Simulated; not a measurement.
# IrSe4Mo2, a composed functional: a self-consistent calculation at fixed positions

Program: an electronic-structure code (development build), plane waves with its own PAW datasets. The cell is a known structure type with other elements put in, then strained and with its atoms displaced. It was generated, and needn't be a real material.

## Input

Lengths are in Å, energies in eV and positions fractional. Keys for the starting density, mixing and convergence are left out.

```yaml
crystal:
  lattice:
    - [0.010522, 3.451732, 0.018101]
    - [3.895328, -1.685488, 5.408671]
    - [3.019396, -0.01936, -5.424662]
  atoms:
    - { symbol: Ir, position: [0.993822, 0.986678, 0.998683] }
    - { symbol: Se, position: [0.374146, 0.73181, 0.031172] }
    - { symbol: Se, position: [0.627937, 0.270141, 0.979812] }
    - { symbol: Se, position: [0.112492, 0.19906, 0.443159] }
    - { symbol: Se, position: [0.915609, 0.784803, 0.54031] }
    - { symbol: Mo, position: [0.246039, 0.511083, 0.296937] }
    - { symbol: Mo, position: [0.757675, 0.491525, 0.693504] }
kpoints:
  mp_grid: { grid: [4, 2, 2], shift: [0, 0, 0] }
magnetization:
  spin_polarized: false
scf:
  occupations: { method: fermi_dirac }
hamiltonian:
  pseudopotentials: { kind: paw }
  xc: { preset: r2scan0, exx: 0.382 }
basis:
  ecutwfc: 500
```

## Result

The hybrid ran on the mesh above. Its free energy and density were then corrected to a 5×3×3 mesh, by adding the change that an r2SCAN run showed between the two meshes.

- Free energy: -43784.7642 eV per cell, -6254.9663 eV per atom (its zero depends on the PAW datasets)
- Valence electrons: 109
- k-points at the start of the run: 12
- Spin: not polarised

Electrons near each atom are the smooth valence density's integral over a sphere (radii in Å: Ir 1.40, Se 1.40, Mo 1.40). The spheres may overlap, only waves up to 11 Å⁻¹ are summed, and the values aren't ionic charges.

| Atom | Electrons |
|---|---|
| Ir 1 | 16.13 |
| Se 2 | 15.32 |
| Se 3 | 15.26 |
| Se 4 | 15.22 |
| Se 5 | 15.32 |
| Mo 6 | 12.73 |
| Mo 7 | 12.62 |

Long-wave Fourier components of the smooth valence density, as its integral over the cell times exp(-iG·r), in electrons:

| h k l | d, Å | Re | Im |
|---|---|---|---|
| 0 1 0 | 6.043 | -4.77 | 1.82 |
| 0 0 1 | 5.620 | 7.91 | -2.45 |
| 0 1 -1 | 5.421 | 13.4 | 0.61 |
| 0 1 1 | 3.449 | 6.06 | -0.16 |
| 1 0 0 | 3.328 | 14.1 | -1.13 |
| 0 2 -1 | 3.312 | 8.49 | 2.57 |
| 1 -1 0 | 3.310 | 12.4 | -2.93 |
| 0 1 -2 | 3.101 | 6.38 | -0.39 |
| 1 0 -1 | 3.025 | -1.10 | 1.21 |
| 0 2 0 | 3.021 | -14.6 | -0.20 |
| 1 -1 1 | 3.007 | 2.30 | 1.43 |
| 0 0 2 | 2.810 | 34.7 | -0.11 |
| 1 0 1 | 2.726 | -39.8 | 1.55 |
| 1 -1 -1 | 2.718 | -37.0 | 2.97 |

This state isn't known to be the ground state.
